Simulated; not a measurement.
# Al2LuSn2, r2SCAN: a self-consistent calculation at fixed positions

Program: an electronic-structure code (development build), plane waves with its own PAW datasets. The cell is a known structure type with other elements put in, at an estimated volume, with no exact symmetry. It was generated, and needn't be a real material.

## Input

Lengths are in Å, energies in eV and positions fractional. Keys for the starting density, mixing and convergence are left out.

```yaml
crystal:
  lattice:
    - [4.32844293, 0.01655369, 0.00428248]
    - [-2.14988615, 3.74156586, 0.00453228]
    - [0.00680937, 0.01225429, 6.92899977]
  atoms:
    - { symbol: Al, position: [0.360785, 0.660141, 0.65431] }
    - { symbol: Al, position: [0.726004, 0.377311, 0.357756] }
    - { symbol: Lu, position: [0.015509, 0.003611, 0.992633] }
    - { symbol: Sn, position: [0.324073, 0.689352, 0.263458] }
    - { symbol: Sn, position: [0.650789, 0.323512, 0.79217] }
kpoints:
  mp_grid: { grid: [5, 5, 3], shift: [0.0, 0.0, 0.0] }
magnetization:
  spin_polarized: false
scf:
  occupations: { method: fermi_dirac, width: 0.0367 }
  lower_state_search: "off"
hamiltonian:
  pseudopotentials: { kind: paw }
  xc: r2scan
basis:
  ecutwfc: 500
```

## Result

- Free energy: -27901.4859 eV per cell, -5580.2972 eV per atom (its zero depends on the PAW datasets)
- Energy extrapolated to zero smearing: -27901.4786 eV per cell
- Valence electrons: 59
- k-points at the start of the run: 38
- Spin: not polarised

Electrons near each atom are the smooth valence density's integral over a sphere (radii in Å: Al 1.40, Lu 1.40, Sn 1.40). The spheres may overlap, only waves up to 11 Å⁻¹ are summed, and the values aren't ionic charges.

| Atom | Electrons |
|---|---|
| Al 1 | 2.08 |
| Al 2 | 2.17 |
| Lu 3 | 22.94 |
| Sn 4 | 12.66 |
| Sn 5 | 12.66 |

Long-wave Fourier components of the smooth valence density, as its integral over the cell times exp(-iG·r), in electrons:

| h k l | d, Å | Re | Im |
|---|---|---|---|
| 0 0 1 | 6.929 | 22.4 | 0.77 |
| 1 0 0 | 3.761 | 8.30 | -2.47 |
| 0 1 0 | 3.750 | 10.0 | 0.03 |
| 1 -1 0 | 3.736 | 7.30 | -2.64 |
| 0 0 2 | 3.465 | 0.90 | 8.01 |
| 1 0 1 | 3.310 | 3.44 | 0.18 |
| 0 1 1 | 3.303 | 32.9 | -2.81 |
| 1 0 -1 | 3.301 | 31.0 | 1.18 |
| 0 1 -1 | 3.293 | 2.75 | -3.62 |
| 1 -1 -1 | 3.289 | 4.48 | -6.85 |
| 1 -1 1 | 3.289 | 31.0 | -1.12 |
| 1 0 2 | 2.553 | 20.0 | -1.32 |
| 0 1 2 | 2.549 | 23.0 | -1.99 |
| 1 0 -2 | 2.544 | 23.7 | 0.84 |

This state isn't known to be the ground state.
